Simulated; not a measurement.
# SrFeO2, PBE: a self-consistent calculation at fixed positions

Program: an electronic-structure code (development build), plane waves with its own PAW datasets. The cell matches entry 4124111 of the Crystallography Open Database, at 1.042 times its volume per atom.

## Input

Lengths are in Å, energies in eV and positions fractional. Keys for the starting density, mixing and convergence are left out.

```yaml
crystal:
  lattice:
    - [4.046399, 0.0, 0.0]
    - [0.0, 4.046399, 0.0]
    - [0.0, 0.0, 3.522982]
  atoms:
    - { symbol: Sr, position: [0.5, 0.5, 0.5] }
    - { symbol: Fe, position: [0.0, 0.0, 0.0] }
    - { symbol: O, position: [0.5, 0.0, 0.0] }
    - { symbol: O, position: [0.0, 0.5, 0.0] }
kpoints:
  mp_grid: { grid: [5, 5, 5], shift: [0.5, 0.5, 0.5] }
magnetization:
  spin_polarized: false
scf:
  occupations: { method: fermi_dirac, width: 0.091 }
  lower_state_search: "off"
hamiltonian:
  pseudopotentials: { kind: paw }
  xc: pbe
basis:
  ecutwfc: 420
```

## Result

- Free energy: -9161.1718 eV per cell, -2290.2929 eV per atom (its zero depends on the PAW datasets)
- Energy extrapolated to zero smearing: -9161.0765 eV per cell
- Valence electrons: 38
- k-points at the start of the run: 18
- Spin: not polarised

Electrons near each atom are the smooth valence density's integral over a sphere (radii in Å: Sr 1.40, Fe 1.40, O 0.95). The spheres may overlap, only waves up to 11 Å⁻¹ are summed, and the values aren't ionic charges.

| Atom | Electrons |
|---|---|
| Sr 1 | 8.08 |
| Fe 2 | 15.72 |
| O 3 | 5.61 |
| O 4 | 5.61 |

Long-wave Fourier components of the smooth valence density, as its integral over the cell times exp(-iG·r), in electrons:

| h k l | d, Å | Re | Im |
|---|---|---|---|
| 0 1 0 | 4.046 | 6.77 | 0.00 |
| 1 0 0 | 4.046 | 6.77 | 0.00 |
| 0 0 1 | 3.523 | 16.5 | 0.00 |
| 1 1 0 | 2.861 | 6.80 | 0.00 |
| 1 -1 0 | 2.861 | 6.80 | 0.00 |
| 0 1 1 | 2.657 | 14.4 | 0.00 |
| 0 1 -1 | 2.657 | 14.4 | 0.00 |
| 1 0 1 | 2.657 | 14.4 | 0.00 |
| 1 0 -1 | 2.657 | 14.4 | 0.00 |
| 1 1 1 | 2.221 | -0.56 | 0.00 |
| 1 1 -1 | 2.221 | -0.56 | 0.00 |
| 1 -1 1 | 2.221 | -0.56 | 0.00 |
| 1 -1 -1 | 2.221 | -0.56 | 0.00 |
| 0 2 0 | 2.023 | 17.0 | 0.00 |

This state isn't known to be the ground state.
